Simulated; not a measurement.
# NaI, B3LYP: a self-consistent calculation at fixed positions

Program: an electronic-structure code (development build), plane waves with its own PAW datasets. The cell is a known structure type with other elements put in, at an estimated volume. It was generated, and needn't be a real material.

## Input

Lengths are in Å, energies in eV and positions fractional. Keys for the starting density, mixing and convergence are left out.

```yaml
crystal:
  lattice:
    - [0.0, 3.332667, 3.332667]
    - [3.332667, 0.0, 3.332667]
    - [3.332667, 3.332667, 0.0]
  atoms:
    - { symbol: Na, position: [0.0, 0.0, 0.0] }
    - { symbol: I, position: [0.5, 0.5, 0.5] }
kpoints:
  mp_grid: { grid: [3, 3, 3], shift: [0, 0, 0] }
magnetization:
  spin_polarized: false
scf:
  occupations: { method: fermi_dirac }
hamiltonian:
  pseudopotentials: { kind: paw }
  xc: b3lyp
basis:
  ecutwfc: 420
```

## Result

The hybrid ran on the mesh above. Its free energy and density were then corrected to a 5×5×5 mesh, by adding the change that a BLYP run showed between the two meshes.

- Free energy: -9021.0124 eV per cell, -4510.5062 eV per atom (its zero depends on the PAW datasets)
- Valence electrons: 26
- k-points at the start of the run: 4
- Spin: not polarised

Electrons near each atom are the smooth valence density's integral over a sphere (radii in Å: Na 1.40, I 1.40). The spheres may overlap, only waves up to 11 Å⁻¹ are summed, and the values aren't ionic charges.

| Atom | Electrons |
|---|---|
| Na 1 | 8.14 |
| I 2 | 15.14 |

Long-wave Fourier components of the smooth valence density, as its integral over the cell times exp(-iG·r), in electrons:

| h k l | d, Å | Re | Im |
|---|---|---|---|
| 0 0 1 | 3.848 | -5.01 | 0.00 |
| 0 1 0 | 3.848 | -5.01 | 0.00 |
| 1 0 0 | 3.848 | -5.01 | 0.00 |
| 1 1 1 | 3.848 | -5.01 | 0.00 |
| 0 1 1 | 3.333 | 17.9 | 0.00 |
| 1 0 1 | 3.333 | 17.9 | 0.00 |
| 1 1 0 | 3.333 | 17.9 | 0.00 |
| 1 2 1 | 2.357 | 13.8 | 0.00 |
| 2 1 1 | 2.357 | 13.8 | 0.00 |
| 0 1 -1 | 2.357 | 13.8 | 0.00 |
| 1 0 -1 | 2.357 | 13.8 | 0.00 |
| 1 1 2 | 2.357 | 13.8 | 0.00 |
| 1 -1 0 | 2.357 | 13.8 | 0.00 |
| 0 1 2 | 2.010 | -1.10 | 0.00 |

This state isn't known to be the ground state.
